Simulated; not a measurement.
# NaBa2ReO6, PBE: a self-consistent calculation at fixed positions

Program: an electronic-structure code (development build), plane waves with its own PAW datasets. The cell is disordered. It was generated, and needn't be a real material.

## Input

Lengths are in Å, energies in eV and positions fractional. Keys for the starting density, mixing and convergence are left out.

```yaml
crystal:
  lattice:
    - [5.654622, 1.13459, -0.100202]
    - [-0.067811, 5.409393, 0.328391]
    - [-0.258239, -1.046013, 4.836803]
  atoms:
    - { symbol: Na, position: [0.437218, 0.971536, 0.238257] }
    - { symbol: Ba, position: [0.968758, 0.927852, 0.510332] }
    - { symbol: Ba, position: [0.986964, 0.371215, 0.078913] }
    - { symbol: Re, position: [0.4901, 0.468891, 0.288481] }
    - { symbol: O, position: [0.570047, 0.993803, 0.725347] }
    - { symbol: O, position: [0.171105, 0.728186, 0.938286] }
    - { symbol: O, position: [0.301834, 0.572358, 0.660753] }
    - { symbol: O, position: [0.523306, 0.301617, 0.856711] }
    - { symbol: O, position: [0.577685, 0.656659, 0.701708] }
    - { symbol: O, position: [0.789032, 0.40247, 0.592514] }
kpoints:
  mp_grid: { grid: [3, 4, 4], shift: [0.5, 0.5, 0.0] }
magnetization:
  spin_polarized: false
scf:
  occupations: { method: fermi_dirac }
  lower_state_search: "off"
hamiltonian:
  pseudopotentials: { kind: paw }
  xc: pbe
basis:
  ecutwfc: 420
```

## Result

- Free energy: -27643.1580 eV per cell, -2764.3158 eV per atom (its zero depends on the PAW datasets)
- Energy extrapolated to zero smearing: -27643.0611 eV per cell
- Valence electrons: 80
- k-points at the start of the run: 24
- Spin: not polarised

Electrons near each atom are the smooth valence density's integral over a sphere (radii in Å: Na 1.40, Ba 1.40, Re 1.40, O 0.95). The spheres may overlap, only waves up to 11 Å⁻¹ are summed, and the values aren't ionic charges.

| Atom | Electrons |
|---|---|
| Na 1 | 8.52 |
| Ba 2 | 7.47 |
| Ba 3 | 7.51 |
| Re 4 | 13.53 |
| O 5 | 5.47 |
| O 6 | 5.53 |
| O 7 | 5.51 |
| O 8 | 5.47 |
| O 9 | 5.44 |
| O 10 | 5.57 |

Long-wave Fourier components of the smooth valence density, as its integral over the cell times exp(-iG·r), in electrons:

| h k l | d, Å | Re | Im |
|---|---|---|---|
| 1 0 0 | 5.651 | -19.0 | -0.88 |
| 0 1 0 | 5.280 | -12.1 | 1.33 |
| 0 0 1 | 4.881 | -4.32 | 2.28 |
| 1 1 0 | 4.232 | 12.8 | 1.30 |
| 1 0 -1 | 3.858 | 7.63 | -9.41 |
| 0 1 -1 | 3.850 | 4.64 | -2.48 |
| 1 -1 0 | 3.568 | -4.81 | -1.41 |
| 1 0 1 | 3.549 | -2.80 | -4.25 |
| 1 1 -1 | 3.507 | -0.70 | 0.22 |
| 0 1 1 | 3.367 | -4.10 | -3.43 |
| 1 1 1 | 2.958 | -9.60 | 4.17 |
| 1 -1 1 | 2.933 | -11.7 | -5.53 |
| 1 -1 -1 | 2.831 | -4.55 | 1.04 |
| 2 0 0 | 2.825 | 17.5 | 0.31 |

This state isn't known to be the ground state.
